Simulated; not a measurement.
# YbGe2Cr2, a composed functional: a self-consistent calculation at fixed positions

Program: an electronic-structure code (development build), plane waves with its own PAW datasets. The cell is a known structure type with other elements put in, at an estimated volume. It was generated, and needn't be a real material.

## Input

Lengths are in Å, energies in eV and positions fractional. Keys for the starting density, mixing and convergence are left out.

```yaml
crystal:
  lattice:
    - [0.0, 4.200147, 0.0]
    - [4.200147, 0.0, 0.0]
    - [2.100074, 2.100074, -4.902508]
  atoms:
    - { symbol: Yb, position: [0.0, 0.0, 0.0], spin: -1.0 }
    - { symbol: Ge, position: [0.375, 0.375, 0.25] }
    - { symbol: Ge, position: [0.625, 0.625, 0.75] }
    - { symbol: Cr, position: [0.75, 0.25, 0.5], spin: 3.0 }
    - { symbol: Cr, position: [0.25, 0.75, 0.5], spin: -3.0 }
kpoints:
  mp_grid: { grid: [3, 3, 2], shift: [0, 0, 0] }
magnetization:
  spin_polarized: true
scf:
  occupations: { method: fermi_dirac }
hamiltonian:
  pseudopotentials: { kind: paw }
  xc:
    exchange: pbe
    correlation: pbe
    exx: { coeff: 0.175, omega: 0.153 }
basis:
  ecutwfc: 420
```

## Result

The hybrid ran on the mesh above. Its free energy and density were then corrected to a 5×5×4 mesh, by adding the change that a PBE run showed between the two meshes.

- Free energy: -29139.9715 eV per cell, -5827.9943 eV per atom (its zero depends on the PAW datasets)
- Valence electrons: 80
- k-points at the start of the run: 8
- Spin: collinear
- Total spin moment of the cell: about -0.6 μB

Electrons near each atom are the smooth valence density's integral over a sphere (radii in Å: Yb 1.40, Ge 1.40, Cr 1.40). The spheres may overlap, only waves up to 11 Å⁻¹ are summed, and the values aren't ionic charges. The spin moments are the program's own, from other spheres that don't overlap.

| Atom | Electrons | Spin moment, μB |
|---|---|---|
| Yb 1 | 21.97 | -0.48 |
| Ge 2 | 13.45 | -0.01 |
| Ge 3 | 13.45 | -0.01 |
| Cr 4 | 13.58 | 3.06 |
| Cr 5 | 13.58 | -3.12 |

Long-wave Fourier components of the smooth valence density, as its integral over the cell times exp(-iG·r), in electrons:

| h k l | d, Å | Re | Im |
|---|---|---|---|
| 0 0 1 | 4.902 | -3.48 | 0.00 |
| 0 1 0 | 3.861 | 3.05 | 0.00 |
| 0 1 1 | 3.861 | 3.05 | 0.01 |
| 1 0 0 | 3.861 | 3.05 | 0.00 |
| 1 0 1 | 3.861 | 3.05 | -0.01 |
| 1 1 1 | 2.970 | 16.9 | 0.00 |
| 1 -1 0 | 2.970 | 16.9 | -0.01 |
| 0 1 -1 | 2.579 | 27.4 | -0.01 |
| 1 0 -1 | 2.579 | 27.4 | 0.01 |
| 0 1 2 | 2.579 | 27.3 | 0.02 |
| 1 0 2 | 2.579 | 27.3 | -0.02 |
| 1 1 0 | 2.540 | 31.3 | 0.00 |
| 1 1 2 | 2.540 | 31.3 | 0.00 |
| 1 -1 1 | 2.540 | 31.2 | 0.00 |

This state isn't known to be the ground state.
